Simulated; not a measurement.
# YbB2, a composed functional: a self-consistent calculation at fixed positions

Program: an electronic-structure code (development build), plane waves with its own PAW datasets. The cell matches entry 1510855 of the Crystallography Open Database, at 0.987 times its volume per atom.

## Input

Lengths are in Å, energies in eV and positions fractional. Keys for the starting density, mixing and convergence are left out.

```yaml
crystal:
  lattice:
    - [1.617962, 2.80239, 0.0]
    - [-1.617962, 2.80239, 0.0]
    - [0.0, 0.0, 3.714996]
  atoms:
    - { symbol: Yb, position: [0.0, 0.0, 0.0] }
    - { symbol: B, position: [0.3333, 0.3334, 0.5] }
    - { symbol: B, position: [0.6666, 0.6667, 0.5] }
kpoints:
  mp_grid: { grid: [4, 4, 3], shift: [0, 0, 0] }
magnetization:
  spin_polarized: false
scf:
  occupations: { method: fermi_dirac }
hamiltonian:
  pseudopotentials: { kind: paw }
  xc:
    exchange: pbe
    correlation: pbe
    exx: { coeff: 0.212, omega: 0.168 }
basis:
  ecutwfc: 420
```

## Result

The hybrid ran on the mesh above. Its free energy and density were then corrected to a 6×6×5 mesh, by adding the change that a PBE run showed between the two meshes.

- Free energy: -14106.4728 eV per cell, -4702.1576 eV per atom (its zero depends on the PAW datasets)
- Valence electrons: 30
- k-points at the start of the run: 14
- Spin: not polarised

Electrons near each atom are the smooth valence density's integral over a sphere (radii in Å: Yb 1.40, B 1.15). The spheres may overlap, only waves up to 11 Å⁻¹ are summed, and the values aren't ionic charges.

| Atom | Electrons |
|---|---|
| Yb 1 | 22.42 |
| B 2 | 3.06 |
| B 3 | 3.06 |

Long-wave Fourier components of the smooth valence density, as its integral over the cell times exp(-iG·r), in electrons:

| h k l | d, Å | Re | Im |
|---|---|---|---|
| 0 0 1 | 3.715 | 14.7 | 0.00 |
| 0 1 0 | 2.802 | 14.5 | 0.00 |
| 1 0 0 | 2.802 | 14.5 | 0.00 |
| 1 1 0 | 2.802 | 14.5 | 0.00 |
| 0 1 1 | 2.237 | 14.1 | 0.00 |
| 0 1 -1 | 2.237 | 14.1 | 0.00 |
| 1 0 1 | 2.237 | 14.1 | 0.00 |
| 1 0 -1 | 2.237 | 14.1 | 0.00 |
| 1 1 1 | 2.237 | 14.1 | 0.00 |
| 1 1 -1 | 2.237 | 14.1 | 0.00 |
| 0 0 2 | 1.857 | 11.5 | 0.00 |
| 1 -1 0 | 1.618 | 9.19 | 0.00 |
| 1 2 0 | 1.618 | 9.19 | 0.00 |
| 2 1 0 | 1.618 | 9.19 | 0.00 |

This state isn't known to be the ground state.
